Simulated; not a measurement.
# Mg5V4, HSE06: a self-consistent calculation at fixed positions

Program: an electronic-structure code (development build), plane waves with its own PAW datasets. The cell is a known structure type with other elements put in, then strained and with its atoms displaced. It was generated, and needn't be a real material.

## Input

Lengths are in Å, energies in eV and positions fractional. Keys for the starting density, mixing and convergence are left out.

```yaml
crystal:
  lattice:
    - [0.007825, -0.068477, 3.330957]
    - [4.5148, -4.685232, 1.770915]
    - [4.581884, 4.760141, -1.749289]
  atoms:
    - { symbol: Mg, position: [0.348085, 0.994584, 0.661932] }
    - { symbol: Mg, position: [0.328103, 0.335611, 0.995107] }
    - { symbol: Mg, position: [0.680875, 0.007713, 0.3439] }
    - { symbol: Mg, position: [0.671804, 0.661183, 0.010692] }
    - { symbol: V, position: [0.005365, 0.344149, 0.349755] }
    - { symbol: V, position: [0.348732, 0.655259, 0.343358] }
    - { symbol: V, position: [0.018316, 0.651736, 0.653691] }
    - { symbol: V, position: [0.64134, 0.358088, 0.649074] }
    - { symbol: Mg, position: [0.026036, 0.991208, 0.002021] }
kpoints:
  mp_grid: { grid: [4, 2, 2], shift: [0, 0, 0] }
magnetization:
  spin_polarized: false
scf:
  occupations: { method: fermi_dirac }
hamiltonian:
  pseudopotentials: { kind: paw }
  xc: hse06
basis:
  ecutwfc: 420
```

## Result

The hybrid ran on the mesh above. Its free energy and density were then corrected to a 6×3×3 mesh, by adding the change that a PBE run showed between the two meshes.

- Free energy: -21260.7814 eV per cell, -2362.3090 eV per atom (its zero depends on the PAW datasets)
- Valence electrons: 102
- k-points at the start of the run: 12
- Spin: not polarised

Electrons near each atom are the smooth valence density's integral over a sphere (radii in Å: Mg 1.40, V 1.40). The spheres may overlap, only waves up to 11 Å⁻¹ are summed, and the values aren't ionic charges.

| Atom | Electrons |
|---|---|
| Mg 1 | 9.28 |
| Mg 2 | 9.26 |
| Mg 3 | 9.32 |
| Mg 4 | 9.32 |
| V 5 | 12.22 |
| V 6 | 12.18 |
| V 7 | 12.24 |
| V 8 | 12.26 |
| Mg 9 | 9.23 |

Long-wave Fourier components of the smooth valence density, as its integral over the cell times exp(-iG·r), in electrons:

| h k l | d, Å | Re | Im |
|---|---|---|---|
| 0 0 1 | 6.580 | -9.57 | -0.45 |
| 0 1 0 | 6.474 | -9.46 | 0.69 |
| 0 1 -1 | 4.685 | 4.95 | 1.18 |
| 0 1 1 | 4.548 | 4.54 | 0.27 |
| 0 0 2 | 3.290 | 4.22 | -0.67 |
| 0 2 0 | 3.237 | 4.22 | 0.74 |
| 1 1 -1 | 3.178 | 0.82 | -0.89 |
| 1 1 0 | 3.131 | 1.06 | 0.20 |
| 1 0 -1 | 3.121 | -0.31 | 0.06 |
| 1 0 0 | 3.097 | -0.36 | -2.11 |
| 0 1 -2 | 2.969 | -1.87 | -1.79 |
| 0 2 -1 | 2.939 | 0.77 | -1.40 |
| 0 1 2 | 2.899 | 2.29 | 0.40 |
| 0 2 1 | 2.871 | -2.96 | 1.77 |

This state isn't known to be the ground state.
